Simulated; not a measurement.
# Fe4Bi4O2, a composed functional: a self-consistent calculation at fixed positions

Program: an electronic-structure code (development build), plane waves with its own PAW datasets. The cell is a known structure type with other elements put in, at an estimated volume. It was generated, and needn't be a real material.

## Input

Lengths are in Å, energies in eV and positions fractional. Keys for the starting density, mixing and convergence are left out.

```yaml
crystal:
  lattice:
    - [-3.80165497, 4.89972864, 0.0]
    - [3.80165497, 0.0, 4.94561768]
    - [3.80165497, 4.89972864, 0.0]
  atoms:
    - { symbol: Fe, position: [0.5, 0.0, 0.5] }
    - { symbol: Fe, position: [0.5, 0.0, 0.0] }
    - { symbol: Fe, position: [0.0, 0.5, 0.5] }
    - { symbol: Fe, position: [0.5, 0.5, 0.5] }
    - { symbol: Bi, position: [0.32412, 0.64824, 0.92588] }
    - { symbol: Bi, position: [0.92588, 0.85176, 0.32412] }
    - { symbol: Bi, position: [0.67588, 0.35176, 0.07412] }
    - { symbol: Bi, position: [0.07412, 0.14824, 0.67588] }
    - { symbol: O, position: [0.625, 0.25, 0.625] }
    - { symbol: O, position: [0.375, 0.75, 0.375] }
kpoints:
  mp_grid: { grid: [4, 4, 4], shift: [0.0, 0.0, 0.0] }
magnetization:
  spin_polarized: false
scf:
  occupations: { method: cold, width: 0.1331 }
  lower_state_search: "off"
hamiltonian:
  pseudopotentials: { kind: paw }
  xc: { exchange: { rpw86: 0.8, pbe: 0.2 }, correlation: vwn5 }
basis:
  ecutwfc: 420
```

## Result

- Free energy: -69520.2798 eV per cell, -6952.0280 eV per atom (its zero depends on the PAW datasets)
- Energy extrapolated to zero smearing: -69520.2817 eV per cell
- Valence electrons: 136
- k-points at the start of the run: 18
- Spin: not polarised

Electrons near each atom are the smooth valence density's integral over a sphere (radii in Å: Fe 1.40, Bi 1.40, O 0.95). The spheres may overlap, only waves up to 11 Å⁻¹ are summed, and the values aren't ionic charges.

| Atom | Electrons |
|---|---|
| Fe 1 | 16.25 |
| Fe 2 | 16.25 |
| Fe 3 | 16.25 |
| Fe 4 | 16.25 |
| Bi 5 | 13.10 |
| Bi 6 | 13.10 |
| Bi 7 | 13.10 |
| Bi 8 | 13.10 |
| O 9 | 5.74 |
| O 10 | 5.74 |

Long-wave Fourier components of the smooth valence density, as its integral over the cell times exp(-iG·r), in electrons:

| h k l | d, Å | Re | Im |
|---|---|---|---|
| 0 0 1 | 5.134 | -25.5 | 0.00 |
| 0 1 1 | 5.134 | 25.5 | 0.00 |
| 1 0 0 | 5.134 | -25.5 | 0.00 |
| 1 -1 0 | 5.134 | -25.5 | 0.00 |
| 1 1 1 | 3.481 | 19.7 | 0.00 |
| 1 -1 1 | 3.481 | -19.7 | 0.00 |
| 1 0 -1 | 3.014 | -16.8 | 0.00 |
| 1 -2 -1 | 3.014 | 16.8 | 0.00 |
| 0 1 2 | 3.004 | -40.5 | 0.00 |
| 2 -1 0 | 3.004 | 40.5 | 0.00 |
| 0 1 -1 | 2.890 | -1.04 | 0.00 |
| 0 2 1 | 2.890 | 1.04 | 0.00 |
| 1 1 0 | 2.890 | 1.04 | 0.00 |
| 1 -2 0 | 2.890 | 1.04 | 0.00 |

This state isn't known to be the ground state.
